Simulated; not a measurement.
# RbAgTe2, r2SCANh: a self-consistent calculation at fixed positions

Program: an electronic-structure code (development build), plane waves with its own PAW datasets. The cell is a known structure type with other elements put in, at an estimated volume. It was generated, and needn't be a real material.

## Input

Lengths are in Å, energies in eV and positions fractional. Keys for the starting density, mixing and convergence are left out.

```yaml
crystal:
  lattice:
    - [4.406002, 0.0, 0.0]
    - [-2.203001, 3.815712, 0.0]
    - [-2.203001, 1.271901, 7.159754]
  atoms:
    - { symbol: Rb, position: [0.5, 0.5, 0.5] }
    - { symbol: Ag, position: [0.0, 0.0, 0.0] }
    - { symbol: Te, position: [0.25, 0.75, 0.75] }
    - { symbol: Te, position: [0.75, 0.25, 0.25] }
kpoints:
  mp_grid: { grid: [3, 3, 2], shift: [0, 0, 0] }
magnetization:
  spin_polarized: false
scf:
  occupations: { method: fermi_dirac }
hamiltonian:
  pseudopotentials: { kind: paw }
  xc: r2scanh
basis:
  ecutwfc: 500
```

## Result

The hybrid ran on the mesh above. Its free energy and density were then corrected to a 5×5×3 mesh, by adding the change that an r2SCAN run showed between the two meshes.

- Free energy: -24870.5939 eV per cell, -6217.6485 eV per atom (its zero depends on the PAW datasets)
- Valence electrons: 60
- k-points at the start of the run: 8
- Spin: not polarised

Electrons near each atom are the smooth valence density's integral over a sphere (radii in Å: Rb 1.40, Ag 1.40, Te 1.40). The spheres may overlap, only waves up to 11 Å⁻¹ are summed, and the values aren't ionic charges.

| Atom | Electrons |
|---|---|
| Rb 1 | 7.63 |
| Ag 2 | 17.82 |
| Te 3 | 14.07 |
| Te 4 | 14.07 |

Long-wave Fourier components of the smooth valence density, as its integral over the cell times exp(-iG·r), in electrons:

| h k l | d, Å | Re | Im |
|---|---|---|---|
| 0 0 1 | 7.160 | 9.92 | 0.00 |
| 0 1 0 | 3.757 | 9.16 | 0.00 |
| 1 0 0 | 3.757 | 9.16 | 0.00 |
| 1 -1 -1 | 3.757 | 9.16 | 0.00 |
| 0 1 1 | 3.595 | -2.42 | 0.00 |
| 1 0 -1 | 3.595 | -2.42 | 0.00 |
| 1 -1 0 | 3.595 | -2.41 | 0.00 |
| 0 0 2 | 3.580 | -2.37 | 0.00 |
| 0 1 -1 | 3.110 | 36.6 | 0.00 |
| 1 0 1 | 3.110 | 36.6 | 0.00 |
| 1 -1 -2 | 3.110 | 36.6 | 0.00 |
| 1 0 -2 | 2.853 | 8.31 | 0.00 |
| 0 1 2 | 2.853 | 8.31 | 0.00 |
| 1 -1 1 | 2.853 | 8.31 | 0.00 |

This state isn't known to be the ground state.
